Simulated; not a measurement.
# F6KVCs2, r2SCAN: a self-consistent calculation at fixed positions

Program: an electronic-structure code (development build), plane waves with its own PAW datasets. The cell matches entry 1534152 of the Crystallography Open Database, at 1.003 times its volume per atom.

## Input

Lengths are in Å, energies in eV and positions fractional. Keys for the starting density, mixing and convergence are left out.

```yaml
crystal:
  lattice:
    - [0.0, 4.527857, 4.527857]
    - [4.527857, 0.0, 4.527857]
    - [4.527857, 4.527857, 0.0]
  atoms:
    - { symbol: F, position: [0.785, 0.215, 0.215] }
    - { symbol: F, position: [0.215, 0.785, 0.215] }
    - { symbol: F, position: [0.215, 0.785, 0.785] }
    - { symbol: F, position: [0.785, 0.215, 0.785] }
    - { symbol: F, position: [0.215, 0.215, 0.785] }
    - { symbol: F, position: [0.785, 0.785, 0.215] }
    - { symbol: K, position: [0.5, 0.5, 0.5] }
    - { symbol: V, position: [0.0, 0.0, 0.0] }
    - { symbol: Cs, position: [0.25, 0.25, 0.25] }
    - { symbol: Cs, position: [0.75, 0.75, 0.75] }
kpoints:
  mp_grid: { grid: [4, 4, 4], shift: [0.0, 0.0, 0.0] }
magnetization:
  spin_polarized: false
scf:
  occupations: { method: fermi_dirac }
  lower_state_search: "off"
hamiltonian:
  pseudopotentials: { kind: paw }
  xc: r2scan
basis:
  ecutwfc: 500
```

## Result

- Free energy: -20703.3221 eV per cell, -2070.3322 eV per atom (its zero depends on the PAW datasets)
- Energy extrapolated to zero smearing: -20703.1330 eV per cell
- Valence electrons: 82
- k-points at the start of the run: 8
- Spin: not polarised

Electrons near each atom are the smooth valence density's integral over a sphere (radii in Å: F 0.96, K 1.40, V 1.40, Cs 1.40). The spheres may overlap, only waves up to 11 Å⁻¹ are summed, and the values aren't ionic charges.

| Atom | Electrons |
|---|---|
| F 1 | 6.74 |
| F 2 | 6.74 |
| F 3 | 6.74 |
| F 4 | 6.74 |
| F 5 | 6.74 |
| F 6 | 6.74 |
| K 7 | 7.88 |
| V 8 | 12.90 |
| Cs 9 | 6.69 |
| Cs 10 | 6.69 |

Long-wave Fourier components of the smooth valence density, as its integral over the cell times exp(-iG·r), in electrons:

| h k l | d, Å | Re | Im |
|---|---|---|---|
| 0 0 1 | 5.228 | 12.2 | 0.00 |
| 0 1 0 | 5.228 | 12.2 | 0.00 |
| 1 0 0 | 5.228 | 12.2 | 0.00 |
| 1 1 1 | 5.228 | 12.2 | 0.00 |
| 0 1 1 | 4.528 | 20.2 | 0.00 |
| 1 0 1 | 4.528 | 20.2 | 0.00 |
| 1 1 0 | 4.528 | 20.2 | 0.00 |
| 0 1 -1 | 3.202 | 11.4 | 0.00 |
| 1 0 -1 | 3.202 | 11.4 | 0.00 |
| 1 1 2 | 3.202 | 11.4 | 0.00 |
| 1 -1 0 | 3.202 | 11.4 | 0.00 |
| 1 2 1 | 3.202 | 11.4 | 0.00 |
| 2 1 1 | 3.202 | 11.4 | 0.00 |
| 0 1 2 | 2.730 | 1.18 | 0.00 |

This state isn't known to be the ground state.
